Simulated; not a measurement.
# F7Ba2Ag3Pr, PBE: a self-consistent calculation at fixed positions

Program: an electronic-structure code (development build), plane waves with its own PAW datasets. The cell is a known structure type with other elements put in, then strained and with its atoms displaced. It was generated, and needn't be a real material.

## Input

Lengths are in Å, energies in eV and positions fractional. Keys for the starting density, mixing and convergence are left out.

```yaml
crystal:
  lattice:
    - [4.181851, -0.087258, -0.097234]
    - [-0.088737, 3.94958, -0.021063]
    - [-0.294943, -0.062826, 12.351363]
  atoms:
    - { symbol: F, position: [0.017751, 0.027534, 0.152092] }
    - { symbol: F, position: [0.98826, 0.971705, 0.846238] }
    - { symbol: F, position: [0.493362, 0.01893, 0.3836] }
    - { symbol: F, position: [0.498194, 0.029214, 0.636989] }
    - { symbol: Ba, position: [0.489871, 0.493762, 0.185581] }
    - { symbol: Ba, position: [0.51151, 0.520326, 0.821893] }
    - { symbol: Ag, position: [0.027916, 0.016112, 0.993711] }
    - { symbol: F, position: [0.99555, 0.505048, 0.996899] }
    - { symbol: Pr, position: [0.491859, 0.534012, 0.498962] }
    - { symbol: F, position: [0.02082, 0.485746, 0.359208] }
    - { symbol: F, position: [0.962213, 0.483674, 0.637916] }
    - { symbol: Ag, position: [0.00944, 0.0086, 0.344681] }
    - { symbol: Ag, position: [0.999827, 0.02838, 0.64472] }
kpoints:
  mp_grid: { grid: [4, 5, 2], shift: [0.0, 0.0, 0.5] }
magnetization:
  spin_polarized: false
scf:
  occupations: { method: fermi_dirac }
  lower_state_search: "off"
hamiltonian:
  pseudopotentials: { kind: paw }
  xc: pbe
basis:
  ecutwfc: 420
```

## Result

- Free energy: -47261.8871 eV per cell, -3635.5298 eV per atom (its zero depends on the PAW datasets)
- Energy extrapolated to zero smearing: -47261.5489 eV per cell
- Valence electrons: 139
- k-points at the start of the run: 20
- Spin: not polarised

Electrons near each atom are the smooth valence density's integral over a sphere (radii in Å: F 0.96, Ba 1.40, Ag 1.40, Pr 1.40). The spheres may overlap, only waves up to 11 Å⁻¹ are summed, and the values aren't ionic charges.

| Atom | Electrons |
|---|---|
| F 1 | 6.75 |
| F 2 | 6.82 |
| F 3 | 6.78 |
| F 4 | 6.77 |
| Ba 5 | 7.36 |
| Ba 6 | 7.36 |
| Ag 7 | 19.02 |
| F 8 | 6.80 |
| Pr 9 | 10.47 |
| F 10 | 6.82 |
| F 11 | 6.85 |
| Ag 12 | 18.64 |
| Ag 13 | 18.78 |

Long-wave Fourier components of the smooth valence density, as its integral over the cell times exp(-iG·r), in electrons:

| h k l | d, Å | Re | Im |
|---|---|---|---|
| 0 0 1 | 12.341 | -11.4 | 0.46 |
| 0 0 2 | 6.170 | 6.73 | 1.41 |
| 1 0 0 | 4.175 | 44.7 | -3.63 |
| 0 0 3 | 4.114 | 39.1 | 3.98 |
| 1 0 -1 | 4.013 | 18.4 | -1.49 |
| 0 1 0 | 3.947 | 32.7 | -5.56 |
| 1 0 1 | 3.899 | 10.2 | -2.21 |
| 0 1 -1 | 3.772 | 1.48 | 0.82 |
| 0 1 1 | 3.746 | 0.27 | 1.78 |
| 1 0 -2 | 3.537 | 2.22 | -2.74 |
| 1 0 2 | 3.384 | 5.59 | -1.95 |
| 0 1 -2 | 3.343 | 0.74 | 0.89 |
| 0 1 2 | 3.307 | -8.11 | 1.30 |
| 0 0 4 | 3.085 | -26.6 | 2.20 |

This state isn't known to be the ground state.
